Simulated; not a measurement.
# Hg8I4O4, PBE: a self-consistent calculation at fixed positions

Program: an electronic-structure code (development build), plane waves with its own PAW datasets. The cell is strained, with displaced atoms. It was generated, and needn't be a real material.

## Input

Lengths are in Å, energies in eV and positions fractional. Keys for the starting density, mixing and convergence are left out.

```yaml
crystal:
  lattice:
    - [-0.223586, 6.793313, -0.134362]
    - [8.727888, -3.67855, -0.220884]
    - [1.534992, 0.083142, -6.765501]
  atoms:
    - { symbol: Hg, position: [0.780049, 0.872985, 0.773382] }
    - { symbol: Hg, position: [0.895954, 0.147303, 0.730179] }
    - { symbol: Hg, position: [0.194645, 0.133355, 0.201881] }
    - { symbol: Hg, position: [0.083605, 0.835209, 0.308937] }
    - { symbol: Hg, position: [0.327831, 0.493769, 0.801991] }
    - { symbol: Hg, position: [0.850045, 0.489008, 0.719601] }
    - { symbol: Hg, position: [0.648296, 0.519678, 0.190141] }
    - { symbol: Hg, position: [0.107699, 0.479517, 0.342569] }
    - { symbol: I, position: [0.447861, 0.242043, 0.665012] }
    - { symbol: I, position: [0.202316, 0.784731, 0.821999] }
    - { symbol: I, position: [0.594789, 0.767939, 0.311958] }
    - { symbol: I, position: [0.754271, 0.170482, 0.184391] }
    - { symbol: O, position: [0.639241, 0.588805, 0.836812] }
    - { symbol: O, position: [0.120497, 0.433112, 0.660869] }
    - { symbol: O, position: [0.333082, 0.374376, 0.176058] }
    - { symbol: O, position: [0.954303, 0.605454, 0.403557] }
kpoints:
  mp_grid: { grid: [3, 2, 3], shift: [0.0, 0.0, 0.5] }
magnetization:
  spin_polarized: false
scf:
  occupations: { method: fermi_dirac }
  lower_state_search: "off"
hamiltonian:
  pseudopotentials: { kind: paw }
  xc: pbe
basis:
  ecutwfc: 420
```

## Result

- Free energy: -142817.5700 eV per cell, -8926.0981 eV per atom (its zero depends on the PAW datasets)
- Energy extrapolated to zero smearing: -142817.5669 eV per cell
- Valence electrons: 252
- k-points at the start of the run: 10
- Spin: not polarised

Electrons near each atom are the smooth valence density's integral over a sphere (radii in Å: Hg 1.40, I 1.40, O 0.95). The spheres may overlap, only waves up to 11 Å⁻¹ are summed, and the values aren't ionic charges.

| Atom | Electrons |
|---|---|
| Hg 1 | 18.65 |
| Hg 2 | 18.66 |
| Hg 3 | 18.71 |
| Hg 4 | 18.85 |
| Hg 5 | 19.43 |
| Hg 6 | 18.65 |
| Hg 7 | 18.59 |
| Hg 8 | 18.66 |
| I 9 | 15.09 |
| I 10 | 15.07 |
| I 11 | 15.10 |
| I 12 | 15.05 |
| O 13 | 5.61 |
| O 14 | 5.92 |
| O 15 | 5.61 |
| O 16 | 5.75 |

Long-wave Fourier components of the smooth valence density, as the integral over the cell of the density times exp(-iG·r), in electrons:

| h k l | d, Å | Re | Im |
|---|---|---|---|
| 0 1 0 | 8.322 | -33.2 | 0.13 |
| 0 0 1 | 6.706 | -4.56 | 4.66 |
| 1 -1 0 | 6.445 | 19.4 | 3.97 |
| 1 0 0 | 6.123 | 25.3 | 5.69 |
| 0 1 1 | 6.027 | 11.1 | -9.43 |
| 1 0 1 | 4.851 | -28.5 | 3.02 |
| 1 -1 -1 | 4.790 | 33.5 | 9.68 |
| 0 1 -1 | 4.671 | 2.58 | 3.96 |
| 1 -1 1 | 4.515 | -1.86 | -5.41 |
| 1 -2 0 | 4.456 | -1.93 | 2.62 |
| 1 0 -1 | 4.251 | -3.16 | 2.20 |
| 0 2 0 | 4.161 | 10.4 | -2.11 |
| 1 1 0 | 4.147 | 6.01 | 10.3 |
| 1 -2 -1 | 4.059 | -7.10 | -1.27 |

This state isn't known to be the ground state.
